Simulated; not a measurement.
# MnI2, PBE: a self-consistent calculation at fixed positions

Program: an electronic-structure code (development build), plane waves with its own PAW datasets. The cell is strained, with displaced atoms. It was generated, and needn't be a real material.

## Input

Lengths are in Å, energies in eV and positions fractional. Keys for the starting density, mixing and convergence are left out.

```yaml
crystal:
  lattice:
    - [4.158419, 0.002925, 0.001167]
    - [-2.076677, 3.609121, 0.001598]
    - [0.001913, 0.00413, 6.813782]
  atoms:
    - { symbol: Mn, position: [0.062335, 0.028262, 0.000991] }
    - { symbol: I, position: [0.313487, 0.631512, 0.206747] }
    - { symbol: I, position: [0.659887, 0.369628, 0.750426] }
kpoints:
  mp_grid: { grid: [5, 5, 3], shift: [0.0, 0.0, 0.5] }
magnetization:
  spin_polarized: false
scf:
  occupations: { method: fermi_dirac }
  lower_state_search: "off"
hamiltonian:
  pseudopotentials: { kind: paw }
  xc: pbe
basis:
  ecutwfc: 420
```

## Result

- Free energy: -18923.6245 eV per cell, -6307.8748 eV per atom (its zero depends on the PAW datasets)
- Energy extrapolated to zero smearing: -18923.5099 eV per cell
- Valence electrons: 49
- k-points at the start of the run: 38
- Spin: not polarised

Electrons near each atom are the smooth valence density's integral over a sphere (radii in Å: Mn 1.40, I 1.40). The spheres may overlap, only waves up to 11 Å⁻¹ are summed, and the values aren't ionic charges.

| Atom | Electrons |
|---|---|
| Mn 1 | 14.12 |
| I 2 | 15.08 |
| I 3 | 15.05 |

Long-wave Fourier components of the smooth valence density, as its integral over the cell times exp(-iG·r), in electrons:

| h k l | d, Å | Re | Im |
|---|---|---|---|
| 0 0 1 | 6.814 | 17.9 | 0.50 |
| 0 1 0 | 3.611 | -4.54 | -1.99 |
| 1 0 0 | 3.606 | -0.18 | -5.30 |
| 1 -1 0 | 3.601 | 3.48 | -3.12 |
| 0 0 2 | 3.407 | -9.54 | -5.87 |
| 0 1 1 | 3.192 | 23.8 | -0.25 |
| 0 1 -1 | 3.189 | -6.65 | 0.55 |
| 1 0 1 | 3.188 | -9.64 | -8.58 |
| 1 0 -1 | 3.186 | 27.2 | -4.93 |
| 1 -1 -1 | 3.184 | -10.2 | -1.26 |
| 1 -1 1 | 3.184 | 28.8 | 1.73 |
| 0 1 2 | 2.479 | 22.7 | 1.98 |
| 1 0 2 | 2.478 | 11.6 | -2.46 |
| 0 1 -2 | 2.476 | 16.4 | -3.54 |

This state isn't known to be the ground state.
